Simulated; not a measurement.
# Ge4Ba4Pt4, a composed functional: a self-consistent calculation at fixed positions

Program: an electronic-structure code (development build), plane waves with its own PAW datasets. The cell is strained, with displaced atoms. It was generated, and needn't be a real material.

## Input

Lengths are in Å, energies in eV and positions fractional. Keys for the starting density, mixing and convergence are left out.

```yaml
crystal:
  lattice:
    - [6.633363, -0.05928, 0.022383]
    - [-0.05928, 6.740218, -0.117772]
    - [0.022383, -0.117772, 6.729767]
  atoms:
    - { symbol: Ge, position: [0.861738, 0.845096, 0.828424] }
    - { symbol: Ge, position: [0.675115, 0.129154, 0.359659] }
    - { symbol: Ge, position: [0.382188, 0.670523, 0.169387] }
    - { symbol: Ge, position: [0.140012, 0.342212, 0.635884] }
    - { symbol: Ba, position: [0.148179, 0.132314, 0.152439] }
    - { symbol: Ba, position: [0.362442, 0.851338, 0.639369] }
    - { symbol: Ba, position: [0.667645, 0.35261, 0.891506] }
    - { symbol: Ba, position: [0.82474, 0.661086, 0.359663] }
    - { symbol: Pt, position: [0.403872, 0.375564, 0.401644] }
    - { symbol: Pt, position: [0.09884, 0.614257, 0.923131] }
    - { symbol: Pt, position: [0.924775, 0.073074, 0.553646] }
    - { symbol: Pt, position: [0.61951, 0.884771, 0.059836] }
kpoints:
  mp_grid: { grid: [3, 3, 3], shift: [0.0, 0.5, 0.0] }
magnetization:
  spin_polarized: false
scf:
  occupations: { method: fermi_dirac }
  lower_state_search: "off"
hamiltonian:
  pseudopotentials: { kind: paw }
  xc: { exchange: r2scan, correlation: pbesol }
basis:
  ecutwfc: 500
```

## Result

- Free energy: -91342.3359 eV per cell, -7611.8613 eV per atom (its zero depends on the PAW datasets)
- Energy extrapolated to zero smearing: -91342.2889 eV per cell
- Valence electrons: 168
- k-points at the start of the run: 14
- Spin: not polarised

Electrons near each atom are the smooth valence density's integral over a sphere (radii in Å: Ge 1.40, Ba 1.40, Pt 1.40). The spheres may overlap, only waves up to 11 Å⁻¹ are summed, and the values aren't ionic charges.

| Atom | Electrons |
|---|---|
| Ge 1 | 13.52 |
| Ge 2 | 13.51 |
| Ge 3 | 13.33 |
| Ge 4 | 13.25 |
| Ba 5 | 7.41 |
| Ba 6 | 7.41 |
| Ba 7 | 7.38 |
| Ba 8 | 7.46 |
| Pt 9 | 17.17 |
| Pt 10 | 17.13 |
| Pt 11 | 17.43 |
| Pt 12 | 17.38 |

Long-wave Fourier components of the smooth valence density, as its integral over the cell times exp(-iG·r), in electrons:

| h k l | d, Å | Re | Im |
|---|---|---|---|
| 0 1 0 | 6.736 | 6.90 | 5.56 |
| 0 0 1 | 6.727 | -2.78 | -4.15 |
| 1 0 0 | 6.633 | 2.89 | 3.96 |
| 0 1 -1 | 4.845 | -0.93 | 40.7 |
| 1 -1 0 | 4.768 | 9.07 | 36.3 |
| 1 0 1 | 4.738 | -2.41 | 37.7 |
| 1 0 -1 | 4.708 | -4.60 | -32.1 |
| 1 1 0 | 4.685 | -0.25 | 33.4 |
| 0 1 1 | 4.679 | -8.59 | 41.3 |
| 1 -1 1 | 3.945 | -15.5 | -2.01 |
| 1 1 -1 | 3.881 | -13.1 | 6.35 |
| 1 -1 -1 | 3.838 | -23.7 | -3.40 |
| 1 1 1 | 3.809 | -17.2 | -9.36 |
| 0 2 0 | 3.368 | -8.11 | 2.63 |

This state isn't known to be the ground state.
